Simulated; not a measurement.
# SiCs2F6Bi, r2SCAN: a self-consistent calculation at fixed positions

Program: an electronic-structure code (development build), plane waves with its own PAW datasets. The cell is a known structure type with other elements put in, then strained and with its atoms displaced. It was generated, and needn't be a real material.

## Input

Lengths are in Å, energies in eV and positions fractional. Keys for the starting density, mixing and convergence are left out.

```yaml
crystal:
  lattice:
    - [-0.014723, 4.929479, 4.637414]
    - [4.849996, -0.074362, 4.697054]
    - [4.944333, 5.083455, -0.168699]
  atoms:
    - { symbol: Si, position: [0.493051, 0.501687, 0.504594] }
    - { symbol: Cs, position: [0.238985, 0.250899, 0.265437] }
    - { symbol: Cs, position: [0.753873, 0.739741, 0.74796] }
    - { symbol: F, position: [0.761692, 0.231492, 0.234019] }
    - { symbol: F, position: [0.227988, 0.756979, 0.245822] }
    - { symbol: F, position: [0.225601, 0.773715, 0.770618] }
    - { symbol: F, position: [0.763449, 0.231527, 0.763483] }
    - { symbol: F, position: [0.22413, 0.233981, 0.761218] }
    - { symbol: F, position: [0.759915, 0.769354, 0.241882] }
    - { symbol: Bi, position: [0.988529, 0.997163, 0.002366] }
kpoints:
  mp_grid: { grid: [3, 3, 3], shift: [0.5, 0.0, 0.0] }
magnetization:
  spin_polarized: false
scf:
  occupations: { method: fermi_dirac }
  lower_state_search: "off"
hamiltonian:
  pseudopotentials: { kind: paw }
  xc: r2scan
basis:
  ecutwfc: 500
```

## Result

- Free energy: -29284.4407 eV per cell, -2928.4441 eV per atom (its zero depends on the PAW datasets)
- Energy extrapolated to zero smearing: -29284.3540 eV per cell
- Valence electrons: 79
- k-points at the start of the run: 14
- Spin: not polarised

Electrons near each atom are the smooth valence density's integral over a sphere (radii in Å: Si 1.40, Cs 1.40, F 0.96, Bi 1.40). The spheres may overlap, only waves up to 11 Å⁻¹ are summed, and the values aren't ionic charges.

| Atom | Electrons |
|---|---|
| Si 1 | 2.41 |
| Cs 2 | 6.67 |
| Cs 3 | 6.67 |
| F 4 | 6.68 |
| F 5 | 6.66 |
| F 6 | 6.69 |
| F 7 | 6.67 |
| F 8 | 6.69 |
| F 9 | 6.70 |
| Bi 10 | 12.59 |

Long-wave Fourier components of the smooth valence density, as its integral over the cell times exp(-iG·r), in electrons:

| h k l | d, Å | Re | Im |
|---|---|---|---|
| 0 0 1 | 5.814 | 11.7 | -0.14 |
| 0 1 0 | 5.666 | 13.2 | 0.20 |
| 1 0 0 | 5.578 | 14.3 | 0.90 |
| 1 1 1 | 5.549 | 14.9 | 0.95 |
| 1 0 1 | 5.039 | 15.1 | 1.79 |
| 0 1 1 | 4.903 | 15.5 | 0.30 |
| 1 1 0 | 4.747 | 15.4 | 1.09 |
| 1 1 2 | 3.541 | 6.69 | 0.49 |
| 0 1 -1 | 3.538 | 6.70 | 0.10 |
| 1 -1 0 | 3.488 | 6.57 | 0.68 |
| 1 0 -1 | 3.449 | 6.41 | 0.69 |
| 2 1 1 | 3.378 | 6.20 | 0.53 |
| 1 2 1 | 3.373 | 6.40 | 1.76 |
| 1 0 2 | 3.074 | 6.38 | 0.43 |

This state isn't known to be the ground state.
